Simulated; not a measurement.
# Al2Au2S2, PBE with spin-orbit coupling: a self-consistent calculation at fixed positions

Program: an electronic-structure code (development build), plane waves with its own PAW datasets. The cell is a known structure type with other elements put in, at an estimated volume. It was generated, and needn't be a real material.

## Input

Lengths are in Å, energies in eV and positions fractional. Keys for the starting density, mixing and convergence are left out.

```yaml
crystal:
  lattice:
    - [2.795492, 3.481062, 0.0]
    - [2.795492, -3.481062, 0.0]
    - [0.0, 0.0, -5.782554]
  atoms:
    - { symbol: Al, position: [0.373, 0.627, 0.75] }
    - { symbol: Al, position: [0.627, 0.373, 0.25] }
    - { symbol: Au, position: [0.0, 0.0, 0.0] }
    - { symbol: Au, position: [0.0, 0.0, 0.5] }
    - { symbol: S, position: [0.792, 0.208, 0.75] }
    - { symbol: S, position: [0.208, 0.792, 0.25] }
kpoints:
  mp_grid: { grid: [4, 4, 3], shift: [0.5, 0.5, 0.5] }
magnetization:
  noncollinear: true
  spin_orbit: true
scf:
  occupations: { method: gaussian, width: 0.018 }
hamiltonian:
  pseudopotentials: { kind: paw_fr }
  xc: pbe
basis:
  ecutwfc: 420
```

## Result

- Free energy: -29248.5079 eV per cell, -4874.7513 eV per atom (its zero depends on the PAW datasets)
- Energy extrapolated to zero smearing: -29248.5068 eV per cell
- Valence electrons: 56
- k-points at the start of the run: 12
- Spin: spinor wavefunctions, with every site's spin moment under 0.01 μB

Electrons near each atom are the smooth valence density's integral over a sphere (radii in Å: Al 1.40, Au 1.40, S 1.32). The spheres may overlap, only waves up to 11 Å⁻¹ are summed, and the values aren't ionic charges.

| Atom | Electrons |
|---|---|
| Al 1 | 1.72 |
| Al 2 | 1.72 |
| Au 3 | 18.58 |
| Au 4 | 18.58 |
| S 5 | 6.24 |
| S 6 | 6.24 |

Long-wave Fourier components of the smooth valence density, as its integral over the cell times exp(-iG·r), in electrons:

| h k l | d, Å | Re | Im |
|---|---|---|---|
| 0 1 0 | 4.359 | 30.0 | 0.00 |
| 1 0 0 | 4.359 | 30.0 | 0.00 |
| 1 -1 0 | 3.481 | 20.5 | 0.00 |
| 0 1 1 | 3.481 | 5.16 | 0.00 |
| 0 1 -1 | 3.481 | -5.16 | 0.00 |
| 1 0 1 | 3.481 | -5.16 | 0.00 |
| 1 0 -1 | 3.481 | 5.16 | 0.00 |
| 1 -1 1 | 2.982 | -3.36 | 0.00 |
| 1 -1 -1 | 2.982 | 3.36 | 0.00 |
| 0 0 2 | 2.891 | 16.9 | 0.00 |
| 1 1 0 | 2.796 | 26.9 | 0.00 |
| 0 1 2 | 2.409 | 17.7 | 0.00 |
| 0 1 -2 | 2.409 | 17.7 | 0.00 |
| 1 0 2 | 2.409 | 17.7 | 0.00 |

This state isn't known to be the ground state.
